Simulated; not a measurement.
# GeNbAu2Se4, a composed functional: a self-consistent calculation at fixed positions

Program: an electronic-structure code (development build), plane waves with its own PAW datasets. The cell is a known structure type with other elements put in, at an estimated volume. It was generated, and needn't be a real material.

## Input

Lengths are in Å, energies in eV and positions fractional. Keys for the starting density, mixing and convergence are left out.

```yaml
crystal:
  lattice:
    - [-3.37938535, 3.47754028, 3.95155398]
    - [3.37938535, -3.47754028, 3.95155398]
    - [3.37938535, 3.47754028, -3.95155398]
  atoms:
    - { symbol: Ge, position: [0.5, 0.5, 0.0] }
    - { symbol: Nb, position: [0.0, 0.0, 0.0] }
    - { symbol: Au, position: [0.7092, 0.2092, 0.5] }
    - { symbol: Au, position: [0.2908, 0.7908, 0.5] }
    - { symbol: Se, position: [0.85125, 0.85325, 0.384] }
    - { symbol: Se, position: [0.46925, 0.46725, 0.616] }
    - { symbol: Se, position: [0.14875, 0.53275, 0.002] }
    - { symbol: Se, position: [0.53075, 0.14675, 0.998] }
kpoints:
  mp_grid: { grid: [4, 4, 4], shift: [0.5, 0.5, 0.5] }
magnetization:
  spin_polarized: false
scf:
  occupations: { method: fermi_dirac, width: 0.0266 }
  lower_state_search: "off"
hamiltonian:
  pseudopotentials: { kind: paw }
  xc:
    exchange: { pbe: { weight: 1.0, kappa: 0.468, mu: 0.2013 } }
    correlation: pbe
basis:
  ecutwfc: 420
```

## Result

- Free energy: -56829.6840 eV per cell, -7103.7105 eV per atom (its zero depends on the PAW datasets)
- Energy extrapolated to zero smearing: -56829.6662 eV per cell
- Valence electrons: 129
- k-points at the start of the run: 17
- Spin: not polarised

Electrons near each atom are the smooth valence density's integral over a sphere (radii in Å: Ge 1.40, Nb 1.40, Au 1.40, Se 1.40). The spheres may overlap, only waves up to 11 Å⁻¹ are summed, and the values aren't ionic charges.

| Atom | Electrons |
|---|---|
| Ge 1 | 13.56 |
| Nb 2 | 10.84 |
| Au 3 | 17.89 |
| Au 4 | 17.89 |
| Se 5 | 15.15 |
| Se 6 | 15.15 |
| Se 7 | 15.15 |
| Se 8 | 15.15 |

Long-wave Fourier components of the smooth valence density, as its integral over the cell times exp(-iG·r), in electrons:

| h k l | d, Å | Re | Im |
|---|---|---|---|
| 0 1 -1 | 5.221 | -20.8 | 0.00 |
| 1 0 0 | 5.221 | -20.8 | 0.00 |
| 0 1 0 | 5.137 | -4.18 | 0.00 |
| 1 0 -1 | 5.137 | -4.18 | 0.00 |
| 0 0 1 | 4.847 | -2.89 | 0.00 |
| 1 -1 0 | 4.847 | -2.89 | 0.00 |
| 1 1 -1 | 3.952 | -26.7 | 0.00 |
| 1 -1 1 | 3.478 | 9.58 | 0.00 |
| 1 -1 -1 | 3.379 | 8.46 | 0.00 |
| 0 2 -1 | 3.063 | 34.8 | -34.7 |
| 1 1 0 | 3.063 | 34.8 | 34.7 |
| 1 1 -2 | 3.063 | 34.8 | 34.7 |
| 2 0 -1 | 3.063 | 34.8 | -34.7 |
| 2 -1 0 | 2.880 | 8.55 | 22.6 |

This state isn't known to be the ground state.
